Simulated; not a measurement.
# Fe4C4O12, PBE: a self-consistent calculation at fixed positions

Program: an electronic-structure code (development build), plane waves with its own PAW datasets. The cell matches entry 9015534 of the Crystallography Open Database, at 0.968 times its volume per atom.

## Input

Lengths are in Å, energies in eV and positions fractional. Keys for the starting density, mixing and convergence are left out.

```yaml
crystal:
  lattice:
    - [0.0, 2.68056614, 10.17463413]
    - [-2.32144022, -1.34028307, 10.17463413]
    - [2.32144022, -1.34028307, 10.17463413]
  atoms:
    - { symbol: Fe, position: [0.0, 0.0, 0.0] }
    - { symbol: Fe, position: [0.5, 0.5, 0.5] }
    - { symbol: Fe, position: [0.25, 0.25, 0.25] }
    - { symbol: Fe, position: [0.75, 0.75, 0.75] }
    - { symbol: C, position: [0.125, 0.125, 0.125] }
    - { symbol: C, position: [0.625, 0.625, 0.625] }
    - { symbol: C, position: [0.375, 0.375, 0.375] }
    - { symbol: C, position: [0.875, 0.875, 0.875] }
    - { symbol: O, position: [0.125, 0.8505, 0.3995] }
    - { symbol: O, position: [0.625, 0.3505, 0.8995] }
    - { symbol: O, position: [0.3995, 0.125, 0.8505] }
    - { symbol: O, position: [0.8995, 0.625, 0.3505] }
    - { symbol: O, position: [0.3505, 0.8995, 0.625] }
    - { symbol: O, position: [0.8505, 0.3995, 0.125] }
    - { symbol: O, position: [0.375, 0.6495, 0.1005] }
    - { symbol: O, position: [0.875, 0.1495, 0.6005] }
    - { symbol: O, position: [0.1005, 0.375, 0.6495] }
    - { symbol: O, position: [0.6005, 0.875, 0.1495] }
    - { symbol: O, position: [0.1495, 0.6005, 0.875] }
    - { symbol: O, position: [0.6495, 0.1005, 0.375] }
kpoints:
  mp_grid: { grid: [5, 5, 5], shift: [0.0, 0.0, 0.0] }
magnetization:
  spin_polarized: true
scf:
  occupations: { method: gaussian, width: 0.0224 }
hamiltonian:
  pseudopotentials: { kind: paw }
  xc: pbe
total_charge: -1
basis:
  ecutwfc: 420
```

## Result

- Free energy: -25718.0032 eV per cell, -1285.9002 eV per atom (its zero depends on the PAW datasets)
- Energy extrapolated to zero smearing: -25718.0010 eV per cell
- Valence electrons: 153
- k-points at the start of the run: 63 (the crystal's symmetry wasn't imposed)
- Spin: collinear
- Total spin moment of the cell: about 15.0 μB

Electrons near each atom are the smooth valence density's integral over a sphere (radii in Å: Fe 1.40, C 1.06, O 0.95). The spheres may overlap, only waves up to 11 Å⁻¹ are summed, and the values aren't ionic charges. The spin moments are the program's own, from other spheres that don't overlap.

| Atom | Electrons | Spin moment, μB |
|---|---|---|
| Fe 1 | 15.51 | 3.19 |
| Fe 2 | 15.51 | 3.19 |
| Fe 3 | 15.51 | 3.19 |
| Fe 4 | 15.51 | 3.19 |
| C 5 | 6.13 | 0.01 |
| C 6 | 6.13 | 0.01 |
| C 7 | 6.13 | 0.01 |
| C 8 | 6.13 | 0.01 |
| O 9 | 6.02 | 0.05 |
| O 10 | 6.02 | 0.05 |
| O 11 | 6.02 | 0.05 |
| O 12 | 6.02 | 0.05 |
| O 13 | 6.02 | 0.06 |
| O 14 | 6.02 | 0.06 |
| O 15 | 6.02 | 0.05 |
| O 16 | 6.02 | 0.05 |
| O 17 | 6.02 | 0.05 |
| O 18 | 6.02 | 0.05 |
| O 19 | 6.02 | 0.06 |
| O 20 | 6.02 | 0.06 |

Long-wave Fourier components of the smooth valence density, as its integral over the cell times exp(-iG·r), in electrons:

| h k l | d, Å | Re | Im |
|---|---|---|---|
| 1 0 1 | 3.888 | -0.02 | 0.00 |
| 0 1 1 | 3.888 | 0.02 | 0.00 |
| 1 2 1 | 3.557 | 26.4 | 0.00 |
| 1 1 2 | 3.557 | 26.3 | 0.00 |
| 2 1 1 | 3.557 | 26.4 | 0.00 |
| 3 3 2 | 2.768 | 62.6 | 0.00 |
| 3 2 3 | 2.768 | 62.6 | 0.00 |
| 2 3 3 | 2.768 | 62.6 | 0.00 |
| 4 4 4 | 2.544 | -12.8 | 0.00 |
| 3 4 3 | 2.431 | 0.22 | 0.00 |
| 4 3 3 | 2.431 | -0.22 | 0.00 |
| 0 1 -1 | 2.321 | 25.8 | 0.00 |
| 1 0 -1 | 2.321 | 25.8 | 0.00 |
| 1 -1 0 | 2.321 | 25.9 | 0.00 |

This state isn't known to be the ground state.
